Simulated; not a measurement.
# IrPd, HSE06: a self-consistent calculation at fixed positions

Program: an electronic-structure code (development build), plane waves with its own PAW datasets. The cell is a known structure type with other elements put in, then strained and with its atoms displaced. It was generated, and needn't be a real material.

## Input

Lengths are in Å, energies in eV and positions fractional. Keys for the starting density, mixing and convergence are left out.

```yaml
crystal:
  lattice:
    - [0.006569, 2.32024, 2.317929]
    - [2.320557, 0.000789, 2.323709]
    - [2.323882, 2.329345, -0.002536]
  atoms:
    - { symbol: Ir, position: [0.553413, 0.357075, 0.547171], spin: 1.0 }
    - { symbol: Pd, position: [0.109381, 0.895218, 0.042008], spin: 1.0 }
kpoints:
  mp_grid: { grid: [4, 4, 4], shift: [0, 0, 0] }
magnetization:
  spin_polarized: true
scf:
  occupations: { method: fermi_dirac }
hamiltonian:
  pseudopotentials: { kind: paw }
  xc: hse06
basis:
  ecutwfc: 420
```

## Result

The hybrid ran on the mesh above. Its free energy and density were then corrected to a 7×7×7 mesh, by adding the change that a PBE run showed between the two meshes.

- Free energy: -18906.5689 eV per cell, -9453.2845 eV per atom (its zero depends on the PAW datasets)
- Valence electrons: 35
- k-points at the start of the run: 36
- Spin: collinear, with every site's spin moment under 0.01 μB

Electrons near each atom are the smooth valence density's integral over a sphere (radii in Å: Ir 1.40, Pd 1.40). The spheres may overlap, only waves up to 11 Å⁻¹ are summed, and the values aren't ionic charges.

| Atom | Electrons |
|---|---|
| Ir 1 | 17.13 |
| Pd 2 | 18.90 |

Long-wave Fourier components of the smooth valence density, as its integral over the cell times exp(-iG·r), in electrons:

| h k l | d, Å | Re | Im |
|---|---|---|---|
| 0 0 1 | 2.687 | 1.70 | -0.16 |
| 1 1 1 | 2.683 | 1.54 | -5.39 |
| 0 1 0 | 2.682 | 2.82 | -0.49 |
| 1 0 0 | 2.673 | -0.22 | -3.77 |
| 1 0 1 | 2.324 | 11.1 | -11.7 |
| 1 1 0 | 2.322 | 15.2 | 3.64 |
| 0 1 1 | 2.319 | 14.3 | 7.59 |
| 0 1 -1 | 1.646 | 4.53 | 7.64 |
| 1 1 2 | 1.645 | 8.15 | -2.86 |
| 1 2 1 | 1.642 | 6.31 | 5.26 |
| 2 1 1 | 1.640 | 6.56 | -4.54 |
| 1 0 -1 | 1.640 | 8.42 | -2.27 |
| 1 -1 0 | 1.638 | 2.38 | -8.54 |
| 1 0 2 | 1.404 | -0.12 | -1.43 |

This state isn't known to be the ground state.
